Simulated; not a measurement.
# Rb2H2, a composed functional: a self-consistent calculation at fixed positions

Program: an electronic-structure code (development build), plane waves with its own PAW datasets. The cell is disordered. It was generated, and needn't be a real material.

## Input

Lengths are in Å, energies in eV and positions fractional. Keys for the starting density, mixing and convergence are left out.

```yaml
crystal:
  lattice:
    - [5.300109, 0.537851, 0.049456]
    - [-0.547944, 4.369625, -0.638723]
    - [-0.147474, -0.197152, 5.171417]
  atoms:
    - { symbol: Rb, position: [0.158721, 0.472191, 0.169718] }
    - { symbol: Rb, position: [0.658996, 0.881221, 0.800513] }
    - { symbol: H, position: [0.250281, 0.178665, 0.663323] }
    - { symbol: H, position: [0.477095, 0.313997, 0.538382] }
kpoints:
  mp_grid: { grid: [4, 4, 4], shift: [0.5, 0.0, 0.5] }
magnetization:
  spin_polarized: false
scf:
  occupations: { method: fermi_dirac, width: 0.0963 }
  lower_state_search: "off"
hamiltonian:
  pseudopotentials: { kind: paw }
  xc: { exchange: r2scan, correlation: pbe }
basis:
  ecutwfc: 500
```

## Result

- Free energy: -6586.1992 eV per cell, -1646.5498 eV per atom (its zero depends on the PAW datasets)
- Energy extrapolated to zero smearing: -6586.1975 eV per cell
- Valence electrons: 20
- k-points at the start of the run: 32
- Spin: not polarised

Electrons near each atom are the smooth valence density's integral over a sphere (radii in Å: Rb 1.40, H 0.66). The spheres may overlap, only waves up to 11 Å⁻¹ are summed, and the values aren't ionic charges.

| Atom | Electrons |
|---|---|
| Rb 1 | 7.47 |
| Rb 2 | 7.48 |
| H 3 | 0.57 |
| H 4 | 0.57 |

Long-wave Fourier components of the smooth valence density, as its integral over the cell times exp(-iG·r), in electrons:

| h k l | d, Å | Re | Im |
|---|---|---|---|
| 1 0 0 | 5.324 | -1.00 | -1.14 |
| 0 0 1 | 5.093 | 3.47 | 1.72 |
| 0 1 0 | 4.378 | -1.43 | 1.06 |
| 1 0 -1 | 3.732 | 8.55 | 5.00 |
| 0 1 -1 | 3.657 | 2.21 | -6.53 |
| 1 0 1 | 3.630 | -5.62 | -5.39 |
| 1 -1 0 | 3.431 | 0.18 | 8.11 |
| 1 1 0 | 3.334 | -8.15 | 5.00 |
| 0 1 1 | 3.062 | -3.55 | 8.68 |
| 1 -1 1 | 3.021 | -1.41 | 6.96 |
| 1 1 -1 | 3.008 | -4.65 | 3.23 |
| 1 -1 -1 | 2.698 | -1.01 | 0.97 |
| 2 0 0 | 2.662 | -2.94 | -6.45 |
| 1 1 1 | 2.612 | -0.61 | -0.48 |

This state isn't known to be the ground state.
